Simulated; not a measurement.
# Pd, PBEsol: a self-consistent calculation at fixed positions

Program: an electronic-structure code (development build), plane waves with its own PAW datasets. The system is an isolated atom, molecule or cluster in a periodic box.

## Input

Lengths are in Å, energies in eV and positions fractional. Keys for the starting density, mixing and convergence are left out.

```yaml
crystal:
  lattice:
    - [10.24992, 0.0, 0.0]
    - [0.0, 10.657825, 0.0]
    - [0.0, 0.0, 10.948834]
  atoms:
    - { symbol: Pd, position: [0.927085, 0.204178, 0.261379] }
kpoints:
  mp_grid: { grid: [1, 1, 1], shift: [0.0, 0.0, 0.0] }
magnetization:
  spin_polarized: false
scf:
  occupations: { method: fermi_dirac }
  lower_state_search: "off"
hamiltonian:
  pseudopotentials: { kind: paw }
  xc: pbesol
basis:
  ecutwfc: 420
```

## Result

- Free energy: -6902.2237 eV per cell, -6902.2237 eV per atom (its zero depends on the PAW datasets)
- Energy extrapolated to zero smearing: -6902.1897 eV per cell
- Valence electrons: 18
- k-points at the start of the run: 1
- Spin: not polarised

Electrons near each atom are the smooth valence density's integral over a sphere (radii in Å: Pd 1.40). The spheres may overlap, only waves up to 11 Å⁻¹ are summed, and the values aren't ionic charges.

| Atom | Electrons |
|---|---|
| Pd 1 | 16.99 |

Long-wave Fourier components of the smooth valence density, as its integral over the cell times exp(-iG·r), in electrons:

| h k l | d, Å | Re | Im |
|---|---|---|---|
| 0 0 1 | 10.949 | -1.24 | -17.3 |
| 0 1 0 | 10.658 | 4.92 | -16.6 |
| 1 0 0 | 10.250 | 15.5 | 7.64 |
| 0 1 1 | 7.637 | -16.4 | -3.59 |
| 0 1 -1 | 7.637 | 15.7 | 5.89 |
| 1 0 1 | 7.483 | 6.30 | -15.5 |
| 1 0 -1 | 7.483 | -8.43 | 14.4 |
| 1 1 0 | 7.388 | 11.3 | -12.2 |
| 1 -1 0 | 7.388 | -2.82 | 16.4 |
| 1 1 1 | 6.124 | -12.6 | -10.1 |
| 1 1 -1 | 6.124 | 11.0 | 11.8 |
| 1 -1 1 | 6.124 | 16.0 | 1.59 |
| 1 -1 -1 | 6.124 | -15.6 | -3.86 |
| 0 0 2 | 5.474 | -15.5 | 2.24 |

This state isn't known to be the ground state.
